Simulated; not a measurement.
# S8Cu4Sc4, a composed functional: a self-consistent calculation at fixed positions

Program: an electronic-structure code (development build), plane waves with its own PAW datasets. The cell is a slab in vacuum. It was generated, and needn't be a real material.

## Input

Lengths are in Å, energies in eV and positions fractional. Keys for the starting density, mixing and convergence are left out.

```yaml
crystal:
  lattice:
    - [3.64784, 0.0, 0.0]
    - [1.85143, 3.246111, 0.0]
    - [0.0, 0.0, 34.631962]
  atoms:
    - { symbol: S, position: [0.316895, 0.314663, 0.159786] }
    - { symbol: S, position: [0.384359, 0.300096, 0.336732] }
    - { symbol: S, position: [0.377982, 0.316865, 0.514175] }
    - { symbol: S, position: [0.389861, 0.280245, 0.687581] }
    - { symbol: S, position: [0.664167, 0.629612, 0.06245] }
    - { symbol: S, position: [0.708291, 0.64751, 0.241311] }
    - { symbol: S, position: [0.709133, 0.648751, 0.417635] }
    - { symbol: S, position: [0.753797, 0.630503, 0.595874] }
    - { symbol: Cu, position: [0.342814, 0.293896, 0.092741] }
    - { symbol: Cu, position: [0.318075, 0.326544, 0.267966] }
    - { symbol: Cu, position: [0.387224, 0.26285, 0.448354] }
    - { symbol: Cu, position: [0.372987, 0.260898, 0.622221] }
    - { symbol: Sc, position: [0.011351, 0.977489, 0.020985] }
    - { symbol: Sc, position: [0.974416, 0.976754, 0.199013] }
    - { symbol: Sc, position: [0.051367, 0.962366, 0.373035] }
    - { symbol: Sc, position: [0.997204, 0.985732, 0.552659] }
kpoints:
  mp_grid: { grid: [6, 6, 1], shift: [0.0, 0.0, 0.0] }
magnetization:
  spin_polarized: false
scf:
  occupations: { method: fermi_dirac, width: 0.037 }
  lower_state_search: "off"
hamiltonian:
  pseudopotentials: { kind: paw }
  xc: { exchange: { rpw86: 0.56, slater: 0.44 }, correlation: lyp }
basis:
  ecutwfc: 420
```

## Result

- Free energy: -41988.3046 eV per cell, -2624.2690 eV per atom (its zero depends on the PAW datasets)
- Energy extrapolated to zero smearing: -41988.2890 eV per cell
- Valence electrons: 168
- k-points at the start of the run: 20
- Spin: not polarised

Electrons near each atom are the smooth valence density's integral over a sphere (radii in Å: S 1.32, Cu 1.40, Sc 1.40). The spheres may overlap, only waves up to 11 Å⁻¹ are summed, and the values aren't ionic charges.

| Atom | Electrons |
|---|---|
| S 1 | 5.46 |
| S 2 | 5.50 |
| S 3 | 5.49 |
| S 4 | 4.86 |
| S 5 | 5.54 |
| S 6 | 5.66 |
| S 7 | 5.53 |
| S 8 | 5.62 |
| Cu 9 | 18.60 |
| Cu 10 | 18.74 |
| Cu 11 | 18.63 |
| Cu 12 | 18.84 |
| Sc 13 | 9.48 |
| Sc 14 | 9.75 |
| Sc 15 | 9.70 |
| Sc 16 | 9.77 |

Long-wave Fourier components of the smooth valence density, as its integral over the cell times exp(-iG·r), in electrons:

| h k l | d, Å | Re | Im |
|---|---|---|---|
| 0 0 1 | 34.632 | -34.0 | -50.1 |
| 0 0 2 | 17.316 | 14.5 | -36.1 |
| 0 0 3 | 11.544 | 10.1 | -0.39 |
| 0 0 4 | 8.658 | -8.28 | -10.4 |
| 0 0 5 | 6.926 | 10.8 | -39.1 |
| 0 0 6 | 5.772 | -31.6 | 10.4 |
| 0 0 7 | 4.947 | -0.97 | -0.50 |
| 0 0 8 | 4.329 | 4.57 | 8.03 |
| 0 0 9 | 3.848 | -0.15 | 3.12 |
| 0 0 10 | 3.463 | -5.75 | 3.25 |
| 0 1 0 | 3.246 | 1.45 | -55.7 |
| 0 1 1 | 3.232 | -12.9 | 18.6 |
| 0 1 -1 | 3.232 | 11.8 | 13.2 |
| 1 1 0 | 3.192 | -23.9 | 49.7 |

This state isn't known to be the ground state.
